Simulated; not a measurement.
# Rb4Sn2Fe4, r2SCAN: a self-consistent calculation at fixed positions

Program: an electronic-structure code (development build), plane waves with its own PAW datasets. The cell is a known structure type with other elements put in, at an estimated volume. It was generated, and needn't be a real material.

## Input

Lengths are in Å, energies in eV and positions fractional. Keys for the starting density, mixing and convergence are left out.

```yaml
crystal:
  lattice:
    - [0.0, 0.0, 6.574661]
    - [6.61728, -3.529784, 3.287331]
    - [6.61728, 3.529784, -3.287331]
  atoms:
    - { symbol: Rb, position: [0.3417, 0.0125, 0.6959] }
    - { symbol: Rb, position: [0.6583, 0.9875, 0.3041] }
    - { symbol: Rb, position: [0.1583, 0.6959, 0.0125] }
    - { symbol: Rb, position: [0.8417, 0.3041, 0.9875] }
    - { symbol: Sn, position: [0.25, 0.5, 0.5] }
    - { symbol: Sn, position: [0.75, 0.5, 0.5] }
    - { symbol: Fe, position: [0.3189, 0.7838, 0.4216] }
    - { symbol: Fe, position: [0.6811, 0.2162, 0.5784] }
    - { symbol: Fe, position: [0.1811, 0.4216, 0.7838] }
    - { symbol: Fe, position: [0.8189, 0.5784, 0.2162] }
kpoints:
  mp_grid: { grid: [4, 3, 3], shift: [0.5, 0.5, 0.5] }
magnetization:
  spin_polarized: false
scf:
  occupations: { method: fermi_dirac }
  lower_state_search: "off"
hamiltonian:
  pseudopotentials: { kind: paw }
  xc: r2scan
basis:
  ecutwfc: 500
```

## Result

- Free energy: -43115.7338 eV per cell, -4311.5734 eV per atom (its zero depends on the PAW datasets)
- Energy extrapolated to zero smearing: -43115.2826 eV per cell
- Valence electrons: 128
- k-points at the start of the run: 12
- Spin: not polarised

Electrons near each atom are the smooth valence density's integral over a sphere (radii in Å: Rb 1.40, Sn 1.40, Fe 1.40). The spheres may overlap, only waves up to 11 Å⁻¹ are summed, and the values aren't ionic charges.

| Atom | Electrons |
|---|---|
| Rb 1 | 7.50 |
| Rb 2 | 7.50 |
| Rb 3 | 7.50 |
| Rb 4 | 7.50 |
| Sn 5 | 12.56 |
| Sn 6 | 12.56 |
| Fe 7 | 15.44 |
| Fe 8 | 15.44 |
| Fe 9 | 15.44 |
| Fe 10 | 15.44 |

Long-wave Fourier components of the smooth valence density, as its integral over the cell times exp(-iG·r), in electrons:

| h k l | d, Å | Re | Im |
|---|---|---|---|
| 0 1 1 | 6.617 | 33.6 | 0.00 |
| 0 0 1 | 6.229 | -34.6 | 0.00 |
| 0 1 0 | 6.229 | -34.6 | 0.00 |
| 1 0 -2 | 3.891 | -27.5 | 0.00 |
| 1 1 1 | 3.891 | -27.5 | 0.00 |
| 1 2 0 | 3.891 | 27.5 | 0.00 |
| 1 -1 -1 | 3.891 | 27.5 | 0.00 |
| 0 1 2 | 3.741 | -22.0 | 0.00 |
| 0 2 1 | 3.741 | -22.0 | 0.00 |
| 0 1 -1 | 3.530 | -21.6 | 0.00 |
| 0 2 2 | 3.309 | -39.2 | 0.00 |
| 2 1 -1 | 3.287 | 49.1 | 0.00 |
| 0 0 2 | 3.114 | 9.99 | 0.00 |
| 0 2 0 | 3.114 | 9.99 | 0.00 |

This state isn't known to be the ground state.
